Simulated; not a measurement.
# IrClS3Cu3Au, PBEsol: a self-consistent calculation at fixed positions

Program: an electronic-structure code (development build), plane waves with its own PAW datasets. The cell is a crystal's, with a point defect. It was generated, and needn't be a real material.

## Input

Lengths are in Å, energies in eV and positions fractional. Keys for the starting density, mixing and convergence are left out.

```yaml
crystal:
  lattice:
    - [3.746487, 2.170451, 3.524667]
    - [-3.722408, 2.141041, 3.517131]
    - [-0.013431, -4.318512, 3.525202]
  atoms:
    - { symbol: Ir, position: [0.25831, 0.262432, 0.281654] }
    - { symbol: Cl, position: [0.575897, 0.526233, 0.588526] }
    - { symbol: S, position: [0.950242, 0.460205, 0.914908] }
    - { symbol: S, position: [0.98015, 0.930763, 0.518492] }
    - { symbol: S, position: [0.49382, 0.969795, 0.959095] }
    - { symbol: Cu, position: [0.79887, 0.187819, 0.732253] }
    - { symbol: Cu, position: [0.756694, 0.784165, 0.159678] }
    - { symbol: Cu, position: [0.234914, 0.782342, 0.744194] }
    - { symbol: Au, position: [0.749001, 0.282046, 0.288998] }
kpoints:
  mp_grid: { grid: [3, 4, 3], shift: [0.0, 0.0, 0.0] }
magnetization:
  spin_polarized: false
scf:
  occupations: { method: cold, width: 0.154 }
hamiltonian:
  pseudopotentials: { kind: paw }
  xc: pbesol
basis:
  ecutwfc: 420
```

## Result

- Free energy: -48283.5255 eV per cell, -5364.8362 eV per atom (its zero depends on the PAW datasets)
- Energy extrapolated to zero smearing: -48283.5291 eV per cell
- Valence electrons: 118
- k-points at the start of the run: 19
- Spin: not polarised

Electrons near each atom are the smooth valence density's integral over a sphere (radii in Å: Ir 1.40, Cl 1.28, S 1.32, Cu 1.40, Au 1.40). The spheres may overlap, only waves up to 11 Å⁻¹ are summed, and the values aren't ionic charges.

| Atom | Electrons |
|---|---|
| Ir 1 | 15.49 |
| Cl 2 | 6.33 |
| S 3 | 5.31 |
| S 4 | 5.59 |
| S 5 | 5.40 |
| Cu 6 | 19.20 |
| Cu 7 | 18.60 |
| Cu 8 | 18.73 |
| Au 9 | 18.04 |

Long-wave Fourier components of the smooth valence density, as its integral over the cell times exp(-iG·r), in electrons:

| h k l | d, Å | Re | Im |
|---|---|---|---|
| 1 0 0 | 5.534 | 6.09 | 22.9 |
| 0 0 1 | 5.524 | -0.85 | -2.75 |
| 0 1 0 | 5.498 | 8.23 | -9.65 |
| 0 1 1 | 4.096 | -10.8 | 20.3 |
| 1 0 1 | 4.091 | 13.5 | 10.8 |
| 1 1 0 | 4.091 | 18.4 | -1.22 |
| 1 0 -1 | 3.750 | -14.8 | -0.50 |
| 1 -1 0 | 3.734 | -12.5 | 3.59 |
| 0 1 -1 | 3.724 | 15.6 | 5.64 |
| 1 1 1 | 3.522 | -17.5 | 42.3 |
| 1 -1 -1 | 3.102 | 4.53 | 39.1 |
| 1 1 -1 | 3.094 | -24.3 | -38.9 |
| 1 -1 1 | 3.086 | -4.23 | -32.9 |
| 2 0 0 | 2.767 | -51.0 | 6.81 |

This state isn't known to be the ground state.
